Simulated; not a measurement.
# W2Mn2O8, r2SCAN: a self-consistent calculation at fixed positions

Program: an electronic-structure code (development build), plane waves with its own PAW datasets. The cell is a known structure type with other elements put in, at an estimated volume. It was generated, and needn't be a real material.

## Input

Lengths are in Å, energies in eV and positions fractional. Keys for the starting density, mixing and convergence are left out.

```yaml
crystal:
  lattice:
    - [4.77777391, 0.0, 0.0]
    - [0.74176254, 5.87995024, 0.0]
    - [-0.21359978, -0.12736003, 4.95014198]
  atoms:
    - { symbol: W, position: [0.02117, 0.17347, 0.25421] }
    - { symbol: W, position: [0.97883, 0.82653, 0.74579] }
    - { symbol: Mn, position: [0.4953, 0.6601, 0.2453] }
    - { symbol: Mn, position: [0.5047, 0.3399, 0.7547] }
    - { symbol: O, position: [0.249, 0.3519, 0.4239] }
    - { symbol: O, position: [0.751, 0.6481, 0.5761] }
    - { symbol: O, position: [0.2162, 0.8811, 0.4276] }
    - { symbol: O, position: [0.7838, 0.1189, 0.5724] }
    - { symbol: O, position: [0.7362, 0.3801, 0.097] }
    - { symbol: O, position: [0.2638, 0.6199, 0.903] }
    - { symbol: O, position: [0.779, 0.9073, 0.0502] }
    - { symbol: O, position: [0.221, 0.0927, 0.9498] }
kpoints:
  mp_grid: { grid: [4, 3, 4], shift: [0.5, 0.0, 0.5] }
magnetization:
  spin_polarized: false
scf:
  occupations: { method: fermi_dirac }
  lower_state_search: "off"
hamiltonian:
  pseudopotentials: { kind: paw }
  xc: r2scan
basis:
  ecutwfc: 500
```

## Result

- Free energy: -33151.0105 eV per cell, -2762.5842 eV per atom (its zero depends on the PAW datasets)
- Energy extrapolated to zero smearing: -33150.8283 eV per cell
- Valence electrons: 106
- k-points at the start of the run: 24
- Spin: not polarised

Electrons near each atom are the smooth valence density's integral over a sphere (radii in Å: W 1.40, Mn 1.40, O 0.95). The spheres may overlap, only waves up to 11 Å⁻¹ are summed, and the values aren't ionic charges.

| Atom | Electrons |
|---|---|
| W 1 | 13.42 |
| W 2 | 13.42 |
| Mn 3 | 14.58 |
| Mn 4 | 14.58 |
| O 5 | 5.80 |
| O 6 | 5.80 |
| O 7 | 5.79 |
| O 8 | 5.79 |
| O 9 | 5.79 |
| O 10 | 5.79 |
| O 11 | 5.77 |
| O 12 | 5.77 |

Long-wave Fourier components of the smooth valence density, as the integral over the cell of the density times exp(-iG·r), in electrons:

| h k l | d, Å | Re | Im |
|---|---|---|---|
| 0 1 0 | 5.878 | -1.02 | 0.00 |
| 0 0 1 | 4.950 | 0.07 | 0.00 |
| 1 0 0 | 4.737 | -1.58 | 0.00 |
| 1 1 0 | 3.934 | 23.0 | 0.00 |
| 0 1 -1 | 3.835 | -0.98 | 0.00 |
| 0 1 1 | 3.739 | 1.14 | 0.00 |
| 1 0 -1 | 3.492 | 1.01 | 0.00 |
| 1 -1 0 | 3.483 | 24.2 | 0.00 |
| 1 0 1 | 3.357 | -4.84 | 0.00 |
| 1 1 -1 | 3.158 | 34.6 | 0.00 |
| 1 1 1 | 3.007 | -29.0 | 0.00 |
| 0 2 0 | 2.939 | -14.6 | 0.00 |
| 1 -1 -1 | 2.867 | -26.1 | 0.00 |
| 1 -1 1 | 2.830 | 24.3 | 0.00 |

This state isn't known to be the ground state. Spin polarisation was switched off, and a magnetic state may lie much lower.
